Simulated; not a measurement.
# Os2LuSi2FeC2N2S2, a composed functional: a self-consistent calculation at fixed positions

Program: an electronic-structure code (development build), plane waves with its own PAW datasets. The cell is a stack of two films. It was generated, and needn't be a real material.

## Input

Lengths are in Å, energies in eV and positions fractional. Keys for the starting density, mixing and convergence are left out.

```yaml
crystal:
  lattice:
    - [3.900514, -0.060177, 0.139955]
    - [1.869686, 5.247698, 0.212939]
    - [0.354882, 0.270746, 9.396534]
  atoms:
    - { symbol: Os, position: [0.50632, 0.121884, 0.098748] }
    - { symbol: Os, position: [0.926695, 0.265381, 0.298537] }
    - { symbol: Lu, position: [0.225586, 0.690076, 0.195617] }
    - { symbol: Si, position: [0.527003, 0.059864, 0.345199] }
    - { symbol: Si, position: [0.895681, 0.317303, 0.046659] }
    - { symbol: Fe, position: [0.353089, 0.597524, 0.70043] }
    - { symbol: C, position: [0.622128, 0.05016, 0.573055] }
    - { symbol: C, position: [0.062187, 0.152224, 0.83259] }
    - { symbol: "N", position: [0.523238, 0.263166, 0.596273] }
    - { symbol: "N", position: [0.197388, 0.921766, 0.805315] }
    - { symbol: S, position: [0.772947, 0.736563, 0.546736] }
    - { symbol: S, position: [0.928878, 0.458078, 0.850199] }
kpoints:
  mp_grid: { grid: [5, 4, 2], shift: [0.5, 0.5, 0.0] }
magnetization:
  spin_polarized: false
scf:
  occupations: { method: fermi_dirac }
  lower_state_search: "off"
hamiltonian:
  pseudopotentials: { kind: paw }
  xc:
    exchange: { pbe: { weight: 1.0, kappa: 1.021, mu: 0.2727 } }
    correlation: pbesol
basis:
  ecutwfc: 420
```

## Result

- Free energy: -46714.4612 eV per cell, -3892.8718 eV per atom (its zero depends on the PAW datasets)
- Energy extrapolated to zero smearing: -46714.3366 eV per cell
- Valence electrons: 111
- k-points at the start of the run: 20
- Spin: not polarised

Electrons near each atom are the smooth valence density's integral over a sphere (radii in Å: Os 1.40, Lu 1.40, Si 1.40, Fe 1.40, C 1.06, N 1.02, S 1.32). The spheres may overlap, only waves up to 11 Å⁻¹ are summed, and the values aren't ionic charges.

| Atom | Electrons |
|---|---|
| Os 1 | 15.25 |
| Os 2 | 15.17 |
| Lu 3 | 22.79 |
| Si 4 | 4.24 |
| Si 5 | 4.80 |
| Fe 6 | 15.75 |
| C 7 | 4.95 |
| C 8 | 4.63 |
| N 9 | 5.37 |
| N 10 | 5.14 |
| S 11 | 5.67 |
| S 12 | 6.06 |

Long-wave Fourier components of the smooth valence density, as its integral over the cell times exp(-iG·r), in electrons:

| h k l | d, Å | Re | Im |
|---|---|---|---|
| 0 0 1 | 9.366 | 6.54 | -16.6 |
| 0 1 0 | 5.269 | -6.05 | -0.27 |
| 0 1 1 | 4.710 | -0.72 | -8.22 |
| 0 0 2 | 4.683 | -31.8 | -24.5 |
| 0 1 -1 | 4.483 | 8.93 | 4.52 |
| 1 0 0 | 3.691 | -4.69 | -19.7 |
| 1 1 0 | 3.611 | 20.8 | 9.23 |
| 0 1 2 | 3.605 | 27.9 | -10.1 |
| 1 0 1 | 3.495 | -0.17 | -18.3 |
| 1 1 1 | 3.474 | 2.69 | -1.38 |
| 0 1 -2 | 3.405 | 1.52 | -16.2 |
| 1 0 -1 | 3.376 | 3.02 | -0.07 |
| 1 1 -1 | 3.272 | -4.42 | 2.66 |
| 0 0 3 | 3.122 | -8.21 | 4.58 |

This state isn't known to be the ground state.
